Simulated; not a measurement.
# Al3As3Sb2Li6, r2SCAN: a self-consistent calculation at fixed positions

Program: an electronic-structure code (development build), plane waves with its own PAW datasets. The cell is a stack of two films. It was generated, and needn't be a real material.

## Input

Lengths are in Å, energies in eV and positions fractional. Keys for the starting density, mixing and convergence are left out.

```yaml
crystal:
  lattice:
    - [4.439581, 0.048948, 0.048049]
    - [2.177401, -3.63373, 0.049707]
    - [0.20454, -0.12624, 18.555624]
  atoms:
    - { symbol: Al, position: [0.310081, 0.349322, 0.057589] }
    - { symbol: Al, position: [0.627769, 0.652046, 0.194686] }
    - { symbol: Al, position: [0.981235, 0.97032, 0.356624] }
    - { symbol: As, position: [0.622135, 0.633314, 0.095845] }
    - { symbol: As, position: [0.959161, 0.9843, 0.234532] }
    - { symbol: As, position: [0.277918, 0.328694, 0.392262] }
    - { symbol: Sb, position: [0.980341, 0.792852, 0.693154] }
    - { symbol: Sb, position: [0.30172, 0.13863, 0.957504] }
    - { symbol: Li, position: [0.67211, 0.48051, 0.694175] }
    - { symbol: Li, position: [0.625406, 0.472075, 0.952345] }
    - { symbol: Li, position: [0.988761, 0.831309, 0.859954] }
    - { symbol: Li, position: [0.315841, 0.117928, 0.601424] }
    - { symbol: Li, position: [0.951959, 0.805052, 0.51975] }
    - { symbol: Li, position: [0.310336, 0.124267, 0.779874] }
kpoints:
  mp_grid: { grid: [5, 5, 1], shift: [0.5, 0.0, 0.5] }
magnetization:
  spin_polarized: false
scf:
  occupations: { method: fermi_dirac, width: 0.0158 }
  lower_state_search: "off"
hamiltonian:
  pseudopotentials: { kind: paw }
  xc: r2scan
basis:
  ecutwfc: 500
```

## Result

- Free energy: -30443.3163 eV per cell, -2174.5226 eV per atom (its zero depends on the PAW datasets)
- Energy extrapolated to zero smearing: -30443.3163 eV per cell
- Valence electrons: 102
- k-points at the start of the run: 13
- Spin: not polarised

Electrons near each atom are the smooth valence density's integral over a sphere (radii in Å: Al 1.40, As 1.40, Sb 1.40, Li 1.40). The spheres may overlap, only waves up to 11 Å⁻¹ are summed, and the values aren't ionic charges.

| Atom | Electrons |
|---|---|
| Al 1 | 2.55 |
| Al 2 | 3.02 |
| Al 3 | 2.16 |
| As 4 | 14.69 |
| As 5 | 14.31 |
| As 6 | 14.06 |
| Sb 7 | 13.31 |
| Sb 8 | 13.62 |
| Li 9 | 3.12 |
| Li 10 | 3.16 |
| Li 11 | 2.48 |
| Li 12 | 2.46 |
| Li 13 | 2.34 |
| Li 14 | 2.52 |

Long-wave Fourier components of the smooth valence density, as its integral over the cell times exp(-iG·r), in electrons:

| h k l | d, Å | Re | Im |
|---|---|---|---|
| 0 0 1 | 18.551 | 12.0 | -9.80 |
| 0 0 2 | 9.275 | -4.48 | -4.80 |
| 0 0 3 | 6.184 | 19.5 | -7.72 |
| 0 0 4 | 4.638 | -1.67 | 23.3 |
| 1 0 0 | 3.833 | 7.91 | -9.04 |
| 1 0 1 | 3.763 | -10.6 | 9.48 |
| 1 1 0 | 3.756 | -6.67 | 5.70 |
| 1 0 -1 | 3.745 | -16.3 | 3.41 |
| 0 0 5 | 3.710 | -2.54 | 1.20 |
| 1 1 1 | 3.700 | -6.16 | -29.7 |
| 1 1 -1 | 3.663 | 5.13 | -15.4 |
| 0 1 0 | 3.657 | 7.98 | 1.93 |
| 0 1 1 | 3.598 | -4.84 | 4.38 |
| 0 1 -1 | 3.579 | 7.13 | 1.75 |

This state isn't known to be the ground state.
